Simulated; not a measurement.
# Zn6Ca3Sb6, r2SCAN: a self-consistent calculation at fixed positions

Program: an electronic-structure code (development build), plane waves with its own PAW datasets. The cell is a slab in vacuum. It was generated, and needn't be a real material.

## Input

Lengths are in Å, energies in eV and positions fractional. Keys for the starting density, mixing and convergence are left out.

```yaml
crystal:
  lattice:
    - [4.481903, 0.0, 0.0]
    - [-2.247589, 3.88844, 0.0]
    - [0.0, 0.0, 37.57840027]
  atoms:
    - { symbol: Zn, position: [0.330513, 0.682925, 0.35475078] }
    - { symbol: Zn, position: [0.322916, 0.622212, 0.55077958] }
    - { symbol: Zn, position: [0.365891, 0.625608, 0.75252428] }
    - { symbol: Zn, position: [0.651738, 0.34635, 0.2994713] }
    - { symbol: Zn, position: [0.663476, 0.312891, 0.50255967] }
    - { symbol: Zn, position: [0.689347, 0.317063, 0.69895098] }
    - { symbol: Ca, position: [0.005738, 0.986967, 0.22619377] }
    - { symbol: Ca, position: [0.017169, 0.991543, 0.4296943] }
    - { symbol: Ca, position: [0.005235, 0.981229, 0.62960121] }
    - { symbol: Sb, position: [0.343434, 0.664415, 0.27611435] }
    - { symbol: Sb, position: [0.299858, 0.639213, 0.48104602] }
    - { symbol: Sb, position: [0.364251, 0.650584, 0.67853748] }
    - { symbol: Sb, position: [0.680392, 0.318402, 0.37755845] }
    - { symbol: Sb, position: [0.699839, 0.325221, 0.57381263] }
    - { symbol: Sb, position: [0.667744, 0.293787, 0.77380623] }
kpoints:
  mp_grid: { grid: [5, 5, 1], shift: [0.0, 0.5, 0.0] }
magnetization:
  spin_polarized: false
scf:
  occupations: { method: fermi_dirac, width: 0.0222 }
  lower_state_search: "off"
hamiltonian:
  pseudopotentials: { kind: paw }
  xc: r2scan
efield:
  axis: 3
  dipole_correction: true
basis:
  ecutwfc: 500
```

## Result

- Free energy: -64419.0156 eV per cell, -4294.6010 eV per atom (its zero depends on the PAW datasets)
- Energy extrapolated to zero smearing: -64419.0098 eV per cell
- Valence electrons: 192
- k-points at the start of the run: 13
- Spin: not polarised

Electrons near each atom are the smooth valence density's integral over a sphere (radii in Å: Zn 1.40, Ca 1.40, Sb 1.40). The spheres may overlap, only waves up to 11 Å⁻¹ are summed, and the values aren't ionic charges.

| Atom | Electrons |
|---|---|
| Zn 1 | 11.11 |
| Zn 2 | 11.23 |
| Zn 3 | 11.17 |
| Zn 4 | 11.10 |
| Zn 5 | 11.22 |
| Zn 6 | 11.18 |
| Ca 7 | 8.30 |
| Ca 8 | 8.37 |
| Ca 9 | 8.37 |
| Sb 10 | 13.26 |
| Sb 11 | 13.31 |
| Sb 12 | 13.29 |
| Sb 13 | 13.26 |
| Sb 14 | 13.27 |
| Sb 15 | 13.07 |

Long-wave Fourier components of the smooth valence density, as its integral over the cell times exp(-iG·r), in electrons:

| h k l | d, Å | Re | Im |
|---|---|---|---|
| 0 0 1 | 37.578 | -97.8 | 7.58 |
| 0 0 2 | 18.789 | -29.9 | 3.14 |
| 0 0 3 | 12.526 | 19.9 | -5.45 |
| 0 0 4 | 9.395 | 33.9 | -11.7 |
| 0 0 5 | 7.516 | -17.3 | 16.6 |
| 0 0 6 | 6.263 | -7.56 | -5.77 |
| 0 0 7 | 5.368 | -7.27 | 8.34 |
| 0 0 8 | 4.697 | 8.97 | -10.9 |
| 0 0 9 | 4.175 | 6.63 | -17.9 |
| 0 1 0 | 3.888 | -41.5 | -4.95 |
| 1 -1 0 | 3.886 | -39.8 | 5.78 |
| 1 0 0 | 3.880 | -38.7 | 1.56 |
| 0 1 1 | 3.868 | 32.2 | -7.98 |
| 0 1 -1 | 3.868 | 14.3 | 12.4 |

This state isn't known to be the ground state.
